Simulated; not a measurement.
# Cu4Li5Sn6, revPBE: a self-consistent calculation at fixed positions

Program: an electronic-structure code (development build), plane waves with its own PAW datasets. The system is an isolated atom, molecule or cluster in a periodic box.

## Input

Lengths are in Å, energies in eV and positions fractional. Keys for the starting density, mixing and convergence are left out.

```yaml
crystal:
  lattice:
    - [15.603987, 0.0, 0.0]
    - [0.0, 15.603987, 0.0]
    - [0.0, 0.0, 15.603987]
  atoms:
    - { symbol: Cu, position: [0.597121187, 0.402878813, 0.402878813] }
    - { symbol: Cu, position: [0.402878813, 0.597121187, 0.402878813] }
    - { symbol: Cu, position: [0.402878813, 0.402878813, 0.597121187] }
    - { symbol: Li, position: [0.5, 0.5, 0.5] }
    - { symbol: Cu, position: [0.597121187, 0.597121187, 0.597121187] }
    - { symbol: Li, position: [0.402878813, 0.402878813, 0.402878813] }
    - { symbol: Sn, position: [0.5, 0.5, 0.305757627] }
    - { symbol: Li, position: [0.597121187, 0.597121187, 0.402878813] }
    - { symbol: Sn, position: [0.5, 0.305757627, 0.5] }
    - { symbol: Li, position: [0.597121187, 0.402878813, 0.597121187] }
    - { symbol: Sn, position: [0.694242373, 0.5, 0.5] }
    - { symbol: Sn, position: [0.305757627, 0.5, 0.5] }
    - { symbol: Li, position: [0.402878813, 0.597121187, 0.597121187] }
    - { symbol: Sn, position: [0.5, 0.694242373, 0.5] }
    - { symbol: Sn, position: [0.5, 0.5, 0.694242373] }
kpoints:
  mp_grid: { grid: [1, 1, 1], shift: [0.0, 0.0, 0.0] }
magnetization:
  spin_polarized: false
scf:
  occupations: { method: gaussian, width: 0.0268 }
  lower_state_search: "off"
hamiltonian:
  pseudopotentials: { kind: paw }
  xc: revpbe
total_charge: 1
basis:
  ecutwfc: 420
```

## Result

- Free energy: -63713.6513 eV per cell, -4247.5768 eV per atom (its zero depends on the PAW datasets)
- Energy extrapolated to zero smearing: -63713.6513 eV per cell
- Valence electrons: 174
- k-points at the start of the run: 1
- Spin: not polarised

Electrons near each atom are the smooth valence density's integral over a sphere (radii in Å: Cu 1.40, Li 1.40, Sn 1.40). The spheres may overlap, only waves up to 11 Å⁻¹ are summed, and the values aren't ionic charges.

| Atom | Electrons |
|---|---|
| Cu 1 | 18.36 |
| Cu 2 | 18.36 |
| Cu 3 | 18.36 |
| Li 4 | 2.98 |
| Cu 5 | 18.36 |
| Li 6 | 2.79 |
| Sn 7 | 12.21 |
| Li 8 | 2.79 |
| Sn 9 | 12.21 |
| Li 10 | 2.79 |
| Sn 11 | 12.21 |
| Sn 12 | 12.21 |
| Li 13 | 2.79 |
| Sn 14 | 12.21 |
| Sn 15 | 12.21 |

Long-wave Fourier components of the smooth valence density, as its integral over the cell times exp(-iG·r), in electrons:

| h k l | d, Å | Re | Im |
|---|---|---|---|
| 0 0 1 | 15.604 | -137 | 0.00 |
| 0 1 0 | 15.604 | -137 | 0.00 |
| 1 0 0 | 15.604 | -137 | 0.00 |
| 0 1 1 | 11.034 | 105 | 0.00 |
| 0 1 -1 | 11.034 | 105 | 0.00 |
| 1 0 1 | 11.034 | 105 | 0.00 |
| 1 0 -1 | 11.034 | 105 | 0.00 |
| 1 1 0 | 11.034 | 105 | 0.00 |
| 1 -1 0 | 11.034 | 105 | 0.00 |
| 1 1 1 | 9.009 | -76.1 | -11.8 |
| 1 1 -1 | 9.009 | -76.1 | 11.8 |
| 1 -1 1 | 9.009 | -76.1 | 11.8 |
| 1 -1 -1 | 9.009 | -76.1 | -11.8 |
| 0 0 2 | 7.802 | 62.9 | 0.00 |

This state isn't known to be the ground state.
